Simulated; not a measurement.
# S8Cs4P2Li2, a composed functional: a self-consistent calculation at fixed positions

Program: an electronic-structure code (development build), plane waves with its own PAW datasets. The cell is a known structure type with other elements put in, then strained and with its atoms displaced. It was generated, and needn't be a real material.

## Input

Lengths are in Å, energies in eV and positions fractional. Keys for the starting density, mixing and convergence are left out.

```yaml
crystal:
  lattice:
    - [6.884562, -0.02652, -0.120735]
    - [3.469482, -6.827993, -0.055971]
    - [0.16594, 0.005892, -8.683684]
  atoms:
    - { symbol: S, position: [0.368633, 0.260233, 0.380422] }
    - { symbol: S, position: [0.63988, 0.730911, 0.864936] }
    - { symbol: Cs, position: [0.397462, 0.197262, 0.008239] }
    - { symbol: Cs, position: [0.610202, 0.789991, 0.494062] }
    - { symbol: S, position: [0.147716, 0.670806, 0.507089] }
    - { symbol: S, position: [0.831433, 0.335295, 0.025294] }
    - { symbol: P, position: [0.313112, 0.383549, 0.548418] }
    - { symbol: P, position: [0.699469, 0.605098, 0.051451] }
    - { symbol: Li, position: [0.812851, 0.411762, 0.764709] }
    - { symbol: Li, position: [0.188195, 0.58771, 0.266306] }
    - { symbol: S, position: [0.091815, 0.327696, 0.670335] }
    - { symbol: S, position: [0.889018, 0.680544, 0.150091] }
    - { symbol: S, position: [0.596323, 0.308705, 0.639299] }
    - { symbol: S, position: [0.41864, 0.687274, 0.153175] }
    - { symbol: Cs, position: [0.935722, 0.124381, 0.358319] }
    - { symbol: Cs, position: [0.086212, 0.868838, 0.843185] }
kpoints:
  mp_grid: { grid: [3, 3, 2], shift: [0.0, 0.5, 0.5] }
magnetization:
  spin_polarized: false
scf:
  occupations: { method: cold, width: 0.0191 }
  lower_state_search: "off"
hamiltonian:
  pseudopotentials: { kind: paw }
  xc:
    exchange: { pbe: { weight: 1.0, kappa: 0.763, mu: 0.1407 } }
    correlation: lda
basis:
  ecutwfc: 420
```

## Result

- Free energy: -31777.2845 eV per cell, -1986.0803 eV per atom (its zero depends on the PAW datasets)
- Energy extrapolated to zero smearing: -31777.2845 eV per cell
- Valence electrons: 100
- k-points at the start of the run: 9
- Spin: not polarised

Electrons near each atom are the smooth valence density's integral over a sphere (radii in Å: S 1.32, Cs 1.40, P 1.39, Li 1.40). The spheres may overlap, only waves up to 11 Å⁻¹ are summed, and the values aren't ionic charges.

| Atom | Electrons |
|---|---|
| S 1 | 6.07 |
| S 2 | 5.85 |
| Cs 3 | 6.71 |
| Cs 4 | 6.72 |
| S 5 | 5.66 |
| S 6 | 5.81 |
| P 7 | 6.65 |
| P 8 | 6.89 |
| Li 9 | 3.76 |
| Li 10 | 3.47 |
| S 11 | 5.65 |
| S 12 | 5.77 |
| S 13 | 5.64 |
| S 14 | 5.70 |
| Cs 15 | 6.73 |
| Cs 16 | 6.72 |

Long-wave Fourier components of the smooth valence density, as its integral over the cell times exp(-iG·r), in electrons:

| h k l | d, Å | Re | Im |
|---|---|---|---|
| 0 0 1 | 8.679 | -0.88 | -0.45 |
| 0 1 0 | 6.815 | -11.6 | 0.36 |
| 1 1 0 | 6.162 | -3.24 | -1.22 |
| 1 0 0 | 6.123 | -0.95 | 0.97 |
| 0 1 -1 | 5.364 | -3.75 | 5.81 |
| 0 1 1 | 5.356 | 2.91 | 5.72 |
| 1 1 1 | 5.102 | 2.15 | -11.3 |
| 1 0 1 | 5.084 | -2.05 | 9.54 |
| 1 1 -1 | 4.950 | -3.68 | -11.4 |
| 1 0 -1 | 4.927 | 1.26 | 7.38 |
| 0 0 2 | 4.340 | 9.62 | -1.74 |
| 1 2 0 | 3.805 | 8.17 | 0.14 |
| 1 -1 0 | 3.778 | 5.15 | -1.52 |
| 0 1 -2 | 3.663 | 1.04 | -13.3 |

This state isn't known to be the ground state.
